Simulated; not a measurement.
# Cd2CaSb2, PBE: a self-consistent calculation at fixed positions

Program: an electronic-structure code (development build), plane waves with its own PAW datasets. The cell is a crystal's, with a point defect. It was generated, and needn't be a real material.

## Input

Lengths are in Å, energies in eV and positions fractional. Keys for the starting density, mixing and convergence are left out.

```yaml
crystal:
  lattice:
    - [2.346168, 4.022382, -0.024392]
    - [-2.303863, 3.997957, 0.025354]
    - [-0.08129, 0.000908, 7.610657]
  atoms:
    - { symbol: Cd, position: [0.359878, 0.315361, 0.60935] }
    - { symbol: Cd, position: [0.623286, 0.69237, 0.372069] }
    - { symbol: Ca, position: [0.333495, 0.270303, 0.238091] }
    - { symbol: Sb, position: [0.61864, 0.678096, 0.750765] }
    - { symbol: Sb, position: [0.943531, 0.984953, 0.003048] }
kpoints:
  mp_grid: { grid: [5, 5, 3], shift: [0.5, 0.5, 0.0] }
magnetization:
  spin_polarized: false
scf:
  occupations: { method: fermi_dirac, width: 0.0128 }
  lower_state_search: "off"
hamiltonian:
  pseudopotentials: { kind: paw }
  xc: pbe
basis:
  ecutwfc: 420
```

## Result

- Free energy: -31293.4386 eV per cell, -6258.6877 eV per atom (its zero depends on the PAW datasets)
- Energy extrapolated to zero smearing: -31293.4379 eV per cell
- Valence electrons: 80
- k-points at the start of the run: 38
- Spin: not polarised

Electrons near each atom are the smooth valence density's integral over a sphere (radii in Å: Cd 1.40, Ca 1.40, Sb 1.40). The spheres may overlap, only waves up to 11 Å⁻¹ are summed, and the values aren't ionic charges.

| Atom | Electrons |
|---|---|
| Cd 1 | 18.84 |
| Cd 2 | 18.85 |
| Ca 3 | 8.62 |
| Sb 4 | 13.05 |
| Sb 5 | 13.03 |

Long-wave Fourier components of the smooth valence density, as its integral over the cell times exp(-iG·r), in electrons:

| h k l | d, Å | Re | Im |
|---|---|---|---|
| 0 0 1 | 7.609 | -13.0 | 2.87 |
| 1 0 0 | 4.041 | -22.5 | 4.10 |
| 1 1 0 | 4.010 | -12.2 | -1.86 |
| 0 1 0 | 4.004 | -6.60 | 4.31 |
| 0 0 2 | 3.805 | -4.07 | -1.09 |
| 1 0 -1 | 3.596 | 21.5 | 7.58 |
| 0 1 1 | 3.571 | 21.6 | -2.35 |
| 1 1 1 | 3.548 | 13.4 | 5.75 |
| 1 1 -1 | 3.547 | 22.6 | 1.81 |
| 1 0 1 | 3.542 | 26.4 | 2.09 |
| 0 1 -1 | 3.516 | 14.7 | 5.14 |
| 1 0 -2 | 2.796 | 34.4 | 0.58 |
| 0 1 2 | 2.784 | -12.4 | -4.07 |
| 1 1 2 | 2.761 | 36.3 | 11.8 |

This state isn't known to be the ground state.
